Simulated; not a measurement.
# Ba4Au8S7Se, a composed functional: a self-consistent calculation at fixed positions

Program: an electronic-structure code (development build), plane waves with its own PAW datasets. The cell is a crystal's, with a point defect. It was generated, and needn't be a real material.

## Input

Lengths are in Å, energies in eV and positions fractional. Keys for the starting density, mixing and convergence are left out.

```yaml
crystal:
  lattice:
    - [-3.11076, 3.132514, 5.951074]
    - [6.599677, 0.211048, 0.083503]
    - [3.532857, 10.084308, -6.083329]
  atoms:
    - { symbol: Ba, position: [0.307015, 0.631419, 0.061808] }
    - { symbol: Ba, position: [0.81314, 0.623279, 0.564374] }
    - { symbol: Ba, position: [0.185213, 0.380964, 0.436611] }
    - { symbol: Ba, position: [0.685172, 0.379219, 0.938028] }
    - { symbol: Au, position: [0.251969, 0.505429, 0.751567] }
    - { symbol: Au, position: [0.745447, 0.495765, 0.252105] }
    - { symbol: Au, position: [0.248316, 0.001363, 0.252137] }
    - { symbol: Au, position: [0.738945, 0.992413, 0.752458] }
    - { symbol: Au, position: [0.248734, 0.002463, 0.748662] }
    - { symbol: Au, position: [0.754439, 0.997816, 0.251089] }
    - { symbol: Au, position: [0.993073, 0.004469, 0.994702] }
    - { symbol: Au, position: [0.493119, 0.997485, 0.49706] }
    - { symbol: S, position: [0.442156, 0.37657, 0.687212] }
    - { symbol: S, position: [0.950324, 0.387343, 0.186892] }
    - { symbol: S, position: [0.323176, 0.128077, 0.060067] }
    - { symbol: Se, position: [0.81522, 0.125382, 0.561598] }
    - { symbol: S, position: [0.057639, 0.620886, 0.817037] }
    - { symbol: S, position: [0.562009, 0.627241, 0.315425] }
    - { symbol: S, position: [0.180401, 0.864882, 0.439056] }
    - { symbol: S, position: [0.680819, 0.877554, 0.939216] }
kpoints:
  mp_grid: { grid: [3, 3, 2], shift: [0.0, 0.5, 0.0] }
magnetization:
  spin_polarized: false
scf:
  occupations: { method: fermi_dirac }
  lower_state_search: "off"
hamiltonian:
  pseudopotentials: { kind: paw }
  xc: { exchange: rpbe, correlation: lda }
total_charge: 2
basis:
  ecutwfc: 420
```

## Result

- Free energy: -142151.6146 eV per cell, -7107.5807 eV per atom (its zero depends on the PAW datasets)
- Energy extrapolated to zero smearing: -142151.4444 eV per cell
- Valence electrons: 248
- k-points at the start of the run: 10
- Spin: not polarised

Electrons near each atom are the smooth valence density's integral over a sphere (radii in Å: Ba 1.40, Au 1.40, S 1.32, Se 1.40). The spheres may overlap, only waves up to 11 Å⁻¹ are summed, and the values aren't ionic charges.

| Atom | Electrons |
|---|---|
| Ba 1 | 7.36 |
| Ba 2 | 7.36 |
| Ba 3 | 7.36 |
| Ba 4 | 7.36 |
| Au 5 | 18.03 |
| Au 6 | 18.02 |
| Au 7 | 17.92 |
| Au 8 | 18.00 |
| Au 9 | 17.94 |
| Au 10 | 17.92 |
| Au 11 | 17.99 |
| Au 12 | 18.07 |
| S 13 | 5.62 |
| S 14 | 5.57 |
| S 15 | 5.52 |
| Se 16 | 15.47 |
| S 17 | 5.62 |
| S 18 | 5.66 |
| S 19 | 5.68 |
| S 20 | 5.70 |

Long-wave Fourier components of the smooth valence density, as its integral over the cell times exp(-iG·r), in electrons:

| h k l | d, Å | Re | Im |
|---|---|---|---|
| 0 0 1 | 11.682 | -9.23 | 4.07 |
| 1 0 0 | 6.793 | 2.90 | 8.58 |
| 1 0 -1 | 6.023 | -0.26 | -7.35 |
| 0 1 1 | 5.890 | -4.46 | 8.28 |
| 0 1 0 | 5.848 | 52.1 | -5.31 |
| 0 0 2 | 5.841 | -38.9 | -2.99 |
| 1 0 1 | 5.733 | 38.5 | -6.23 |
| 1 -1 -1 | 5.714 | 51.8 | -4.78 |
| 1 -1 0 | 5.549 | -3.98 | 9.22 |
| 0 1 2 | 4.819 | -0.03 | -8.34 |
| 1 -1 -2 | 4.798 | -8.94 | 3.73 |
| 0 1 -1 | 4.751 | -7.45 | 2.51 |
| 1 0 -2 | 4.559 | -1.81 | 8.11 |
| 1 -1 1 | 4.519 | -0.24 | -7.25 |

This state isn't known to be the ground state.
